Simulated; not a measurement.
# YbS2K, a composed functional: a self-consistent calculation at fixed positions

Program: an electronic-structure code (development build), plane waves with its own PAW datasets. The cell is a crystal's, with a point defect. It was generated, and needn't be a real material.

## Input

Lengths are in Å, energies in eV and positions fractional. Keys for the starting density, mixing and convergence are left out.

```yaml
crystal:
  lattice:
    - [1.870352, 3.141687, -0.068441]
    - [-2.211715, 3.338773, -0.126257]
    - [0.223485, -2.373433, 7.485029]
  atoms:
    - { symbol: Yb, position: [0.547748, 0.474891, 0.505158] }
    - { symbol: S, position: [0.191562, 0.250443, 0.701133] }
    - { symbol: S, position: [0.753489, 0.749757, 0.303353] }
    - { symbol: K, position: [0.03504, 0.004948, 0.011895] }
kpoints:
  mp_grid: { grid: [3, 3, 2], shift: [0, 0, 0] }
magnetization:
  spin_polarized: false
scf:
  occupations: { method: fermi_dirac, width: 0.0127 }
hamiltonian:
  pseudopotentials: { kind: paw }
  xc: { exchange: pbe, correlation: pbe, exx: { coeff: 0.356 } }
basis:
  ecutwfc: 420
```

## Result

The hybrid ran on the mesh above. Its free energy and density were then corrected to a 6×5×3 mesh, by adding the change that a PBE run showed between the two meshes.

- Free energy: -17141.0924 eV per cell, -4285.2731 eV per atom (its zero depends on the PAW datasets)
- Valence electrons: 45
- k-points at the start of the run: 10
- Spin: not polarised

Electrons near each atom are the smooth valence density's integral over a sphere (radii in Å: Yb 1.40, S 1.32, K 1.40). The spheres may overlap, only waves up to 11 Å⁻¹ are summed, and the values aren't ionic charges.

| Atom | Electrons |
|---|---|
| Yb 1 | 22.12 |
| S 2 | 5.44 |
| S 3 | 5.40 |
| K 4 | 7.86 |

Long-wave Fourier components of the smooth valence density, as its integral over the cell times exp(-iG·r), in electrons:

| h k l | d, Å | Re | Im |
|---|---|---|---|
| 0 0 1 | 7.409 | -17.6 | 0.17 |
| 0 0 2 | 3.704 | 18.2 | -1.91 |
| 0 1 0 | 3.528 | -11.9 | -2.99 |
| 0 1 -1 | 3.484 | 16.7 | 3.53 |
| 1 0 0 | 3.254 | -9.86 | 4.10 |
| 1 1 -1 | 3.217 | -10.9 | 1.07 |
| 1 0 -1 | 3.166 | 15.8 | -6.37 |
| 1 1 0 | 3.051 | 16.0 | -4.59 |
| 0 1 1 | 2.953 | 26.1 | 1.44 |
| 0 1 -2 | 2.876 | -7.77 | -2.89 |
| 1 1 -2 | 2.860 | 25.1 | -0.85 |
| 1 0 1 | 2.822 | 23.6 | -5.84 |
| 1 0 -2 | 2.658 | -8.54 | 3.63 |
| 1 1 1 | 2.542 | -8.62 | 1.51 |

A later search on this cell and these settings reached a lower state, so the state above isn't the ground state.
